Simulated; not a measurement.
# Ti2As2Te2, r2SCAN: a self-consistent calculation at fixed positions

Program: an electronic-structure code (development build), plane waves with its own PAW datasets. The cell matches entry 4313611 of the Crystallography Open Database, at 1.037 times its volume per atom.

## Input

Lengths are in Å, energies in eV and positions fractional. Keys for the starting density, mixing and convergence are left out.

```yaml
crystal:
  lattice:
    - [0.0, 5.313519, 0.0]
    - [3.61685, 0.0, 0.0]
    - [1.808425, 2.65676, -6.475507]
  atoms:
    - { symbol: Ti, position: [0.11847, 0.61847, 0.76306] }
    - { symbol: Ti, position: [0.88153, 0.38153, 0.23694] }
    - { symbol: As, position: [0.25672, 0.0, 0.0] }
    - { symbol: As, position: [0.74328, 0.0, 0.0] }
    - { symbol: Te, position: [0.29073, 0.29073, 0.41854] }
    - { symbol: Te, position: [0.70927, 0.70927, 0.58146] }
kpoints:
  mp_grid: { grid: [4, 5, 3], shift: [0.0, 0.5, 0.0] }
magnetization:
  spin_polarized: false
scf:
  occupations: { method: fermi_dirac, width: 0.1335 }
  lower_state_search: "off"
hamiltonian:
  pseudopotentials: { kind: paw }
  xc: r2scan
basis:
  ecutwfc: 500
```

## Result

- Free energy: -28732.0626 eV per cell, -4788.6771 eV per atom (its zero depends on the PAW datasets)
- Energy extrapolated to zero smearing: -28732.0163 eV per cell
- Valence electrons: 86
- k-points at the start of the run: 31
- Spin: not polarised

Electrons near each atom are the smooth valence density's integral over a sphere (radii in Å: Ti 1.40, As 1.40, Te 1.40). The spheres may overlap, only waves up to 11 Å⁻¹ are summed, and the values aren't ionic charges.

| Atom | Electrons |
|---|---|
| Ti 1 | 10.80 |
| Ti 2 | 10.80 |
| As 3 | 14.15 |
| As 4 | 14.15 |
| Te 5 | 14.19 |
| Te 6 | 14.19 |

Long-wave Fourier components of the smooth valence density, as its integral over the cell times exp(-iG·r), in electrons:

| h k l | d, Å | Re | Im |
|---|---|---|---|
| 0 0 1 | 6.476 | 4.47 | 0.00 |
| 1 0 0 | 4.916 | 6.71 | 0.00 |
| 1 0 1 | 4.916 | 6.71 | 0.00 |
| 0 1 0 | 3.484 | 4.72 | 0.00 |
| 0 1 1 | 3.484 | 4.72 | 0.00 |
| 1 0 2 | 3.351 | 3.72 | 0.00 |
| 1 0 -1 | 3.351 | 3.72 | 0.00 |
| 0 0 2 | 3.238 | 16.4 | 0.00 |
| 1 1 1 | 2.990 | 3.47 | 0.00 |
| 1 -1 0 | 2.990 | 3.47 | 0.00 |
| 0 1 2 | 2.772 | 39.4 | 0.00 |
| 0 1 -1 | 2.772 | 39.4 | 0.00 |
| 1 1 0 | 2.715 | -16.8 | 0.00 |
| 1 1 2 | 2.715 | -16.8 | 0.00 |

This state isn't known to be the ground state.
